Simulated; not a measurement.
# Rh4Ge4, r2SCAN: a self-consistent calculation at fixed positions

Program: an electronic-structure code (development build), plane waves with its own PAW datasets. The cell is a known structure type with other elements put in, then strained and with its atoms displaced. It was generated, and needn't be a real material.

## Input

Lengths are in Å, energies in eV and positions fractional. Keys for the starting density, mixing and convergence are left out.

```yaml
crystal:
  lattice:
    - [6.048363, -0.008707, 0.206914]
    - [-0.007779, 5.388171, 0.045206]
    - [0.114971, 0.028118, 3.268621]
  atoms:
    - { symbol: Rh, position: [0.190496, 0.004896, 0.268774] }
    - { symbol: Rh, position: [0.820853, 0.996674, 0.736507] }
    - { symbol: Rh, position: [0.699735, 0.469715, 0.739335] }
    - { symbol: Rh, position: [0.309611, 0.501422, 0.250001] }
    - { symbol: Ge, position: [0.60016, 0.177583, 0.239556] }
    - { symbol: Ge, position: [0.413938, 0.803395, 0.755619] }
    - { symbol: Ge, position: [0.093347, 0.320238, 0.74959] }
    - { symbol: Ge, position: [0.920989, 0.694504, 0.250118] }
kpoints:
  mp_grid: { grid: [3, 4, 6], shift: [0.5, 0.0, 0.5] }
magnetization:
  spin_polarized: false
scf:
  occupations: { method: fermi_dirac }
  lower_state_search: "off"
hamiltonian:
  pseudopotentials: { kind: paw }
  xc: r2scan
basis:
  ecutwfc: 500
```

## Result

- Free energy: -42874.6751 eV per cell, -5359.3344 eV per atom (its zero depends on the PAW datasets)
- Energy extrapolated to zero smearing: -42874.6190 eV per cell
- Valence electrons: 124
- k-points at the start of the run: 36
- Spin: not polarised

Electrons near each atom are the smooth valence density's integral over a sphere (radii in Å: Rh 1.40, Ge 1.40). The spheres may overlap, only waves up to 11 Å⁻¹ are summed, and the values aren't ionic charges.

| Atom | Electrons |
|---|---|
| Rh 1 | 16.88 |
| Rh 2 | 16.96 |
| Rh 3 | 16.88 |
| Rh 4 | 16.95 |
| Ge 5 | 13.79 |
| Ge 6 | 13.60 |
| Ge 7 | 13.82 |
| Ge 8 | 13.70 |

Long-wave Fourier components of the smooth valence density, as its integral over the cell times exp(-iG·r), in electrons:

| h k l | d, Å | Re | Im |
|---|---|---|---|
| 1 0 0 | 6.037 | 2.38 | -0.17 |
| 0 1 0 | 5.388 | 0.25 | -1.80 |
| 1 -1 0 | 4.027 | 2.13 | 0.83 |
| 1 1 0 | 4.012 | 7.29 | 2.00 |
| 0 0 1 | 3.262 | -2.12 | 0.03 |
| 2 0 0 | 3.019 | -14.9 | 0.53 |
| 1 0 1 | 2.957 | -20.4 | 0.26 |
| 0 1 1 | 2.812 | 0.59 | -1.64 |
| 1 0 -1 | 2.790 | 16.2 | -0.44 |
| 0 1 -1 | 2.770 | -2.48 | 1.48 |
| 0 2 0 | 2.694 | 12.9 | 2.95 |
| 2 -1 0 | 2.638 | 32.0 | -4.65 |
| 2 1 0 | 2.629 | -30.0 | 4.23 |
| 1 1 1 | 2.607 | 26.7 | 2.21 |

This state isn't known to be the ground state.
